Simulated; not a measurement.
# BaIrO3Ge2Zr2Se2, a composed functional: a self-consistent calculation at fixed positions

Program: an electronic-structure code (development build), plane waves with its own PAW datasets. The cell is a stack of two films. It was generated, and needn't be a real material.

## Input

Lengths are in Å, energies in eV and positions fractional. Keys for the starting density, mixing and convergence are left out.

```yaml
crystal:
  lattice:
    - [3.950566, -0.006077, -0.008317]
    - [-0.006077, 4.001381, 0.01943]
    - [-0.027408, 0.064032, 13.32616]
  atoms:
    - { symbol: Ba, position: [0.162755, 0.068352, 0.093387] }
    - { symbol: Ir, position: [0.65489, 0.56203, 0.266137] }
    - { symbol: O, position: [0.617142, 0.605612, 0.088422] }
    - { symbol: O, position: [0.641304, 0.066479, 0.256358] }
    - { symbol: O, position: [0.134452, 0.586847, 0.266841] }
    - { symbol: Ge, position: [0.135437, 0.616048, 0.893187] }
    - { symbol: Ge, position: [0.619303, 0.095737, 0.893668] }
    - { symbol: Zr, position: [0.161137, 0.09016, 0.456335] }
    - { symbol: Zr, position: [0.640362, 0.598852, 0.73625] }
    - { symbol: Se, position: [0.152689, 0.113907, 0.662567] }
    - { symbol: Se, position: [0.657896, 0.614823, 0.535095] }
kpoints:
  mp_grid: { grid: [5, 5, 2], shift: [0.0, 0.0, 0.0] }
magnetization:
  spin_polarized: false
scf:
  occupations: { method: fermi_dirac }
  lower_state_search: "off"
hamiltonian:
  pseudopotentials: { kind: paw }
  xc: { exchange: r2scan, correlation: pbe }
basis:
  ecutwfc: 500
```

## Result

- Free energy: -47567.2759 eV per cell, -4324.2978 eV per atom (its zero depends on the PAW datasets)
- Energy extrapolated to zero smearing: -47567.1333 eV per cell
- Valence electrons: 129
- k-points at the start of the run: 26
- Spin: not polarised

Electrons near each atom are the smooth valence density's integral over a sphere (radii in Å: Ba 1.40, Ir 1.40, O 0.95, Ge 1.40, Zr 1.40, Se 1.40). The spheres may overlap, only waves up to 11 Å⁻¹ are summed, and the values aren't ionic charges.

| Atom | Electrons |
|---|---|
| Ba 1 | 7.39 |
| Ir 2 | 16.13 |
| O 3 | 5.51 |
| O 4 | 5.70 |
| O 5 | 5.71 |
| Ge 6 | 12.84 |
| Ge 7 | 12.84 |
| Zr 8 | 9.61 |
| Zr 9 | 9.85 |
| Se 10 | 15.15 |
| Se 11 | 15.12 |

Long-wave Fourier components of the smooth valence density, as its integral over the cell times exp(-iG·r), in electrons:

| h k l | d, Å | Re | Im |
|---|---|---|---|
| 0 0 1 | 13.326 | -3.59 | 5.55 |
| 0 0 2 | 6.663 | -9.28 | 1.34 |
| 0 0 3 | 4.442 | -6.08 | 27.6 |
| 0 1 0 | 4.001 | -9.28 | 7.84 |
| 1 0 0 | 3.950 | -9.22 | 8.27 |
| 0 1 1 | 3.842 | 5.91 | 9.84 |
| 0 1 -1 | 3.822 | -3.47 | -8.27 |
| 1 0 -1 | 3.792 | -10.6 | -6.83 |
| 1 0 1 | 3.783 | 7.35 | 4.19 |
| 0 1 2 | 3.445 | 5.46 | -2.44 |
| 0 1 -2 | 3.416 | 9.99 | 2.31 |
| 1 0 -2 | 3.404 | 5.03 | -4.57 |
| 1 0 2 | 3.392 | 1.50 | -6.84 |
| 0 0 4 | 3.331 | 4.61 | 3.59 |

This state isn't known to be the ground state.
